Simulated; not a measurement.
# SrPt3Al2, a composed functional: a self-consistent calculation at fixed positions

Program: an electronic-structure code (development build), plane waves with its own PAW datasets. The cell is a known structure type with other elements put in, at an estimated volume, with no exact symmetry. It was generated, and needn't be a real material.

## Input

Lengths are in Å, energies in eV and positions fractional. Keys for the starting density, mixing and convergence are left out.

```yaml
crystal:
  lattice:
    - [5.78232543, 0.00565581, 0.03880159]
    - [-2.88626413, 4.90522244, -0.0640169]
    - [0.02668001, -0.03542442, 3.91671973]
  atoms:
    - { symbol: Sr, position: [0.020403, 0.968205, 0.05455] }
    - { symbol: Pt, position: [0.489876, 0.019462, 0.468264] }
    - { symbol: Pt, position: [0.537765, 0.522158, 0.517759] }
    - { symbol: Pt, position: [0.005227, 0.449774, 0.567258] }
    - { symbol: Al, position: [0.709497, 0.384377, 0.062781] }
    - { symbol: Al, position: [0.280785, 0.655919, 0.025206] }
kpoints:
  mp_grid: { grid: [4, 4, 5], shift: [0.0, 0.0, 0.0] }
magnetization:
  spin_polarized: false
scf:
  occupations: { method: tetrahedron }
  lower_state_search: "off"
hamiltonian:
  pseudopotentials: { kind: paw }
  xc: { exchange: pbe, correlation: pbe }
basis:
  ecutwfc: 420
```

## Result

- Free energy: -42192.7181 eV per cell, -7032.1197 eV per atom (its zero depends on the PAW datasets)
- Valence electrons: 70
- k-points at the start of the run: 42
- Spin: not polarised

Electrons near each atom are the smooth valence density's integral over a sphere (radii in Å: Sr 1.40, Pt 1.40, Al 1.40). The spheres may overlap, only waves up to 11 Å⁻¹ are summed, and the values aren't ionic charges.

| Atom | Electrons |
|---|---|
| Sr 1 | 8.13 |
| Pt 2 | 17.08 |
| Pt 3 | 17.06 |
| Pt 4 | 17.22 |
| Al 5 | 2.74 |
| Al 6 | 2.60 |

Long-wave Fourier components of the smooth valence density, as its integral over the cell times exp(-iG·r), in electrons:

| h k l | d, Å | Re | Im |
|---|---|---|---|
| 1 0 0 | 4.987 | -8.06 | 1.12 |
| 1 -1 0 | 4.977 | -8.93 | -1.77 |
| 0 1 0 | 4.907 | -9.16 | -2.65 |
| 0 0 1 | 3.916 | -30.4 | 1.56 |
| 1 -1 1 | 3.109 | 10.3 | -4.12 |
| 0 1 -1 | 3.088 | 12.2 | 13.1 |
| 1 0 1 | 3.083 | 15.4 | 2.00 |
| 1 0 -1 | 3.076 | 16.0 | -6.35 |
| 1 -1 -1 | 3.047 | 15.2 | 0.40 |
| 0 1 1 | 3.034 | 14.5 | -5.19 |
| 2 -1 0 | 2.891 | -4.89 | 8.27 |
| 1 1 0 | 2.850 | -5.77 | -5.83 |
| 1 -2 0 | 2.845 | -7.62 | -11.8 |
| 2 0 0 | 2.493 | 28.7 | -4.49 |

This state isn't known to be the ground state.
